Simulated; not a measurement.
# Cu4Sc4O8, a composed functional: a self-consistent calculation at fixed positions

Program: an electronic-structure code (development build), plane waves with its own PAW datasets. The cell matches entry 4000165 of the Crystallography Open Database, at 1.040 times its volume per atom.

## Input

Lengths are in Å, energies in eV and positions fractional. Keys for the starting density, mixing and convergence are left out.

```yaml
crystal:
  lattice:
    - [3.27382614, 0.0, 0.0]
    - [-1.63691307, 2.8352155, 0.0]
    - [0.0, 0.0, 23.13510562]
  atoms:
    - { symbol: Cu, position: [0.3333, 0.6667, 0.125] }
    - { symbol: Cu, position: [0.3333, 0.6667, 0.625] }
    - { symbol: Cu, position: [0.6666, 0.3333, 0.375] }
    - { symbol: Cu, position: [0.6666, 0.3333, 0.875] }
    - { symbol: Sc, position: [0.0, 0.0, 0.0] }
    - { symbol: Sc, position: [0.0, 0.0, 0.5] }
    - { symbol: Sc, position: [0.0, 0.0, 0.25] }
    - { symbol: Sc, position: [0.0, 0.0, 0.75] }
    - { symbol: O, position: [0.3333, 0.6667, 0.04488] }
    - { symbol: O, position: [0.3333, 0.6667, 0.54488] }
    - { symbol: O, position: [0.6666, 0.3333, 0.29488] }
    - { symbol: O, position: [0.6666, 0.3333, 0.79488] }
    - { symbol: O, position: [0.3333, 0.6667, 0.20512] }
    - { symbol: O, position: [0.3333, 0.6667, 0.70512] }
    - { symbol: O, position: [0.6667, 0.3334, 0.45512] }
    - { symbol: O, position: [0.6667, 0.3334, 0.95512] }
kpoints:
  mp_grid: { grid: [6, 6, 1], shift: [0.0, 0.0, 0.0] }
magnetization:
  spin_polarized: false
scf:
  occupations: { method: fermi_dirac }
hamiltonian:
  pseudopotentials: { kind: paw }
  xc: { exchange: pbe, correlation: pbe }
basis:
  ecutwfc: 420
```

## Result

- Free energy: -39601.4516 eV per cell, -2475.0907 eV per atom (its zero depends on the PAW datasets)
- Energy extrapolated to zero smearing: -39601.4516 eV per cell
- Valence electrons: 168
- k-points at the start of the run: 20
- Spin: not polarised

Electrons near each atom are the smooth valence density's integral over a sphere (radii in Å: Cu 1.40, Sc 1.40, O 0.95). The spheres may overlap, only waves up to 11 Å⁻¹ are summed, and the values aren't ionic charges.

| Atom | Electrons |
|---|---|
| Cu 1 | 18.87 |
| Cu 2 | 18.87 |
| Cu 3 | 18.87 |
| Cu 4 | 18.87 |
| Sc 5 | 9.82 |
| Sc 6 | 9.82 |
| Sc 7 | 9.82 |
| Sc 8 | 9.82 |
| O 9 | 5.74 |
| O 10 | 5.74 |
| O 11 | 5.74 |
| O 12 | 5.74 |
| O 13 | 5.74 |
| O 14 | 5.74 |
| O 15 | 5.74 |
| O 16 | 5.74 |

Long-wave Fourier components of the smooth valence density, as its integral over the cell times exp(-iG·r), in electrons:

| h k l | d, Å | Re | Im |
|---|---|---|---|
| 0 0 4 | 5.784 | -14.4 | 0.00 |
| 0 0 8 | 2.892 | 59.7 | 0.00 |
| 1 0 0 | 2.835 | -21.8 | -0.01 |
| 1 -1 0 | 2.835 | -21.8 | -0.01 |
| 0 1 0 | 2.835 | -21.8 | 0.00 |
| 1 0 2 | 2.754 | -64.0 | -0.02 |
| 1 0 -2 | 2.754 | 64.0 | 0.02 |
| 1 -1 2 | 2.754 | 64.0 | 0.02 |
| 1 -1 -2 | 2.754 | -64.0 | -0.02 |
| 0 1 2 | 2.754 | 64.0 | 0.00 |
| 0 1 -2 | 2.754 | -64.0 | 0.00 |
| 1 0 4 | 2.546 | 41.5 | 0.01 |
| 1 0 -4 | 2.546 | 41.5 | 0.00 |
| 1 -1 4 | 2.546 | 41.5 | 0.01 |

This state isn't known to be the ground state.
